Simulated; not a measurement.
# EuPd3B, PBE: a self-consistent calculation at fixed positions

Program: an electronic-structure code (development build), plane waves with its own PAW datasets. The cell is strained, with displaced atoms. It was generated, and needn't be a real material.

## Input

Lengths are in Å, energies in eV and positions fractional. Keys for the starting density, mixing and convergence are left out.

```yaml
crystal:
  lattice:
    - [4.225041, -0.027384, -0.020125]
    - [-0.027384, 4.211634, 0.011074]
    - [-0.020125, 0.011074, 4.198905]
  atoms:
    - { symbol: Eu, position: [0.991717, 0.010422, 0.998206] }
    - { symbol: Pd, position: [0.987607, 0.505824, 0.493289] }
    - { symbol: Pd, position: [0.5194, 0.003441, 0.501466] }
    - { symbol: Pd, position: [0.512199, 0.501373, 0.986519] }
    - { symbol: B, position: [0.495883, 0.510727, 0.470441] }
kpoints:
  mp_grid: { grid: [4, 4, 4], shift: [0.0, 0.5, 0.5] }
magnetization:
  spin_polarized: false
scf:
  occupations: { method: fermi_dirac }
  lower_state_search: "off"
hamiltonian:
  pseudopotentials: { kind: paw }
  xc: pbe
basis:
  ecutwfc: 420
```

## Result

- Free energy: -29836.7109 eV per cell, -5967.3422 eV per atom (its zero depends on the PAW datasets)
- Energy extrapolated to zero smearing: -29836.2592 eV per cell
- Valence electrons: 74
- k-points at the start of the run: 32
- Spin: not polarised

Electrons near each atom are the smooth valence density's integral over a sphere (radii in Å: Eu 1.40, Pd 1.40, B 1.15). The spheres may overlap, only waves up to 11 Å⁻¹ are summed, and the values aren't ionic charges.

| Atom | Electrons |
|---|---|
| Eu 1 | 14.90 |
| Pd 2 | 17.59 |
| Pd 3 | 17.59 |
| Pd 4 | 17.61 |
| B 5 | 3.30 |

Long-wave Fourier components of the smooth valence density, as its integral over the cell times exp(-iG·r), in electrons:

| h k l | d, Å | Re | Im |
|---|---|---|---|
| 1 0 0 | 4.225 | -3.89 | 4.55 |
| 0 1 0 | 4.211 | -3.99 | -0.33 |
| 0 0 1 | 4.199 | -3.98 | 0.49 |
| 1 -1 0 | 3.002 | -0.65 | 0.32 |
| 1 0 -1 | 2.992 | -0.63 | 0.31 |
| 0 1 1 | 2.981 | -0.69 | -0.81 |
| 0 1 -1 | 2.966 | -0.77 | -0.78 |
| 1 0 1 | 2.964 | -0.77 | -2.08 |
| 1 1 0 | 2.963 | -0.62 | 0.01 |
| 1 -1 -1 | 2.454 | 35.5 | -0.72 |
| 1 -1 1 | 2.430 | 35.2 | 1.33 |
| 1 1 -1 | 2.425 | 35.1 | -2.85 |
| 1 1 1 | 2.418 | 35.0 | -0.80 |
| 2 0 0 | 2.112 | 30.5 | -1.20 |

This state isn't known to be the ground state.
